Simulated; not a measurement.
# Ag8Ni4Se8, a composed functional: a self-consistent calculation at fixed positions

Program: an electronic-structure code (development build), plane waves with its own PAW datasets. The cell is a crystal's, with a point defect. It was generated, and needn't be a real material.

## Input

Lengths are in Å, energies in eV and positions fractional. Keys for the starting density, mixing and convergence are left out.

```yaml
crystal:
  lattice:
    - [5.001427, 2.926513, -0.034657]
    - [-3.224319, 5.662561, 0.032198]
    - [1.597224, 0.986352, 8.974867]
  atoms:
    - { symbol: Ag, position: [0.259664, 0.242832, 0.643367] }
    - { symbol: Ni, position: [0.27926, 0.775825, 0.644715], spin: 2.0 }
    - { symbol: Ag, position: [0.788094, 0.988641, 0.639262] }
    - { symbol: Ag, position: [0.799624, 0.47917, 0.636727] }
    - { symbol: Ag, position: [0.233282, 0.982518, 0.363617] }
    - { symbol: Ag, position: [0.23307, 0.532974, 0.360785] }
    - { symbol: Ag, position: [0.70718, 0.255008, 0.34886] }
    - { symbol: Ag, position: [0.76306, 0.723627, 0.354896] }
    - { symbol: Se, position: [0.154963, 0.253532, 0.127198] }
    - { symbol: Se, position: [0.139026, 0.763691, 0.103661] }
    - { symbol: Se, position: [0.640628, 0.028311, 0.132783] }
    - { symbol: Se, position: [0.624157, 0.507691, 0.114245] }
    - { symbol: Se, position: [0.364919, 0.010796, 0.87712] }
    - { symbol: Se, position: [0.374537, 0.478736, 0.848143] }
    - { symbol: Se, position: [0.896771, 0.235919, 0.880602] }
    - { symbol: Se, position: [0.916368, 0.746671, 0.869728] }
    - { symbol: Ni, position: [0.968906, 0.990144, 0.979584], spin: -2.0 }
    - { symbol: Ni, position: [0.013678, 0.470388, 0.996708], spin: 2.0 }
    - { symbol: Ag, position: [0.507676, 0.246497, 0.997951] }
    - { symbol: Ni, position: [0.512752, 0.758425, 0.99583], spin: -2.0 }
kpoints:
  mp_grid: { grid: [3, 3, 2], shift: [0.0, 0.5, 0.5] }
magnetization:
  spin_polarized: true
scf:
  occupations: { method: cold, width: 0.1446 }
hamiltonian:
  pseudopotentials: { kind: paw }
  xc: { exchange: rpw86, correlation: vwn5 }
basis:
  ecutwfc: 420
```

## Result

- Free energy: -129420.6902 eV per cell, -6471.0345 eV per atom (its zero depends on the PAW datasets)
- Energy extrapolated to zero smearing: -129420.6849 eV per cell
- Valence electrons: 352
- k-points at the start of the run: 9
- Spin: collinear, with every site's spin moment under 0.01 μB

Electrons near each atom are the smooth valence density's integral over a sphere (radii in Å: Ag 1.40, Ni 1.38, Se 1.40). The spheres may overlap, only waves up to 11 Å⁻¹ are summed, and the values aren't ionic charges.

| Atom | Electrons |
|---|---|
| Ag 1 | 18.04 |
| Ni 2 | 17.18 |
| Ag 3 | 17.96 |
| Ag 4 | 17.95 |
| Ag 5 | 17.96 |
| Ag 6 | 17.98 |
| Ag 7 | 18.02 |
| Ag 8 | 17.96 |
| Se 9 | 15.76 |
| Se 10 | 15.52 |
| Se 11 | 15.89 |
| Se 12 | 15.75 |
| Se 13 | 15.72 |
| Se 14 | 15.51 |
| Se 15 | 16.28 |
| Se 16 | 15.83 |
| Ni 17 | 19.73 |
| Ni 18 | 19.01 |
| Ag 19 | 19.82 |
| Ni 20 | 18.60 |

Long-wave Fourier components of the smooth valence density, as its integral over the cell times exp(-iG·r), in electrons:

| h k l | d, Å | Re | Im |
|---|---|---|---|
| 0 0 1 | 8.986 | 65.1 | 5.29 |
| 0 1 0 | 6.516 | 3.77 | -3.60 |
| 1 0 0 | 5.679 | 7.26 | -3.97 |
| 0 1 1 | 5.300 | 5.65 | -2.26 |
| 1 0 1 | 5.300 | 4.96 | 10.4 |
| 0 1 -1 | 5.250 | 0.55 | -11.8 |
| 0 0 2 | 4.493 | 35.4 | 5.13 |
| 1 0 -1 | 4.420 | -6.73 | -7.37 |
| 1 1 0 | 4.301 | 4.22 | 4.66 |
| 1 -1 0 | 4.261 | -4.01 | -7.59 |
| 1 1 1 | 4.141 | 2.67 | 4.03 |
| 1 -1 1 | 4.082 | -1.53 | 12.7 |
| 1 0 2 | 3.923 | 6.47 | 8.58 |
| 0 1 2 | 3.716 | -2.76 | 0.29 |

This state isn't known to be the ground state.
